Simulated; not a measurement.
# Ca2Y2Sn2, PBE: a self-consistent calculation at fixed positions

Program: an electronic-structure code (development build), plane waves with its own PAW datasets. The cell is a known structure type with other elements put in, at an estimated volume. It was generated, and needn't be a real material.

## Input

Lengths are in Å, energies in eV and positions fractional. Keys for the starting density, mixing and convergence are left out.

```yaml
crystal:
  lattice:
    - [4.973465, 0.0, 0.0]
    - [-2.486733, 4.307149, 0.0]
    - [0.0, 0.0, 8.149859]
  atoms:
    - { symbol: Ca, position: [0.0, 0.0, 0.247] }
    - { symbol: Ca, position: [0.0, 0.0, 0.747] }
    - { symbol: "Y", position: [0.3333, 0.6667, 0.0518] }
    - { symbol: "Y", position: [0.6666, 0.3333, 0.5518] }
    - { symbol: Sn, position: [0.3333, 0.6667, 0.467] }
    - { symbol: Sn, position: [0.6666, 0.3333, 0.967] }
kpoints:
  mp_grid: { grid: [4, 4, 3], shift: [0.0, 0.0, 0.5] }
magnetization:
  spin_polarized: false
scf:
  occupations: { method: fermi_dirac }
  lower_state_search: "off"
hamiltonian:
  pseudopotentials: { kind: paw }
  xc: pbe
basis:
  ecutwfc: 420
```

## Result

- Free energy: -23381.7156 eV per cell, -3896.9526 eV per atom (its zero depends on the PAW datasets)
- Energy extrapolated to zero smearing: -23381.6327 eV per cell
- Valence electrons: 70
- k-points at the start of the run: 17
- Spin: not polarised

Electrons near each atom are the smooth valence density's integral over a sphere (radii in Å: Ca 1.40, Y 1.40, Sn 1.40). The spheres may overlap, only waves up to 11 Å⁻¹ are summed, and the values aren't ionic charges.

| Atom | Electrons |
|---|---|
| Ca 1 | 8.45 |
| Ca 2 | 8.45 |
| Y 3 | 8.96 |
| Y 4 | 8.96 |
| Sn 5 | 12.43 |
| Sn 6 | 12.43 |

Long-wave Fourier components of the smooth valence density, as its integral over the cell times exp(-iG·r), in electrons:

| h k l | d, Å | Re | Im |
|---|---|---|---|
| 0 1 0 | 4.307 | -3.53 | 0.00 |
| 1 0 0 | 4.307 | -3.54 | -0.01 |
| 1 -1 0 | 4.307 | -3.54 | -0.01 |
| 0 0 2 | 4.075 | 16.1 | -0.71 |
| 0 1 1 | 3.808 | 7.13 | -5.84 |
| 0 1 -1 | 3.808 | -7.13 | -5.84 |
| 1 0 1 | 3.808 | -7.13 | 5.83 |
| 1 0 -1 | 3.808 | 7.13 | 5.84 |
| 1 -1 1 | 3.808 | 7.13 | -5.83 |
| 1 -1 -1 | 3.808 | -7.13 | -5.84 |
| 0 1 2 | 2.960 | -22.4 | -0.53 |
| 0 1 -2 | 2.960 | -22.4 | 0.53 |
| 1 0 2 | 2.960 | -22.4 | -0.53 |
| 1 0 -2 | 2.960 | -22.4 | 0.52 |

This state isn't known to be the ground state.
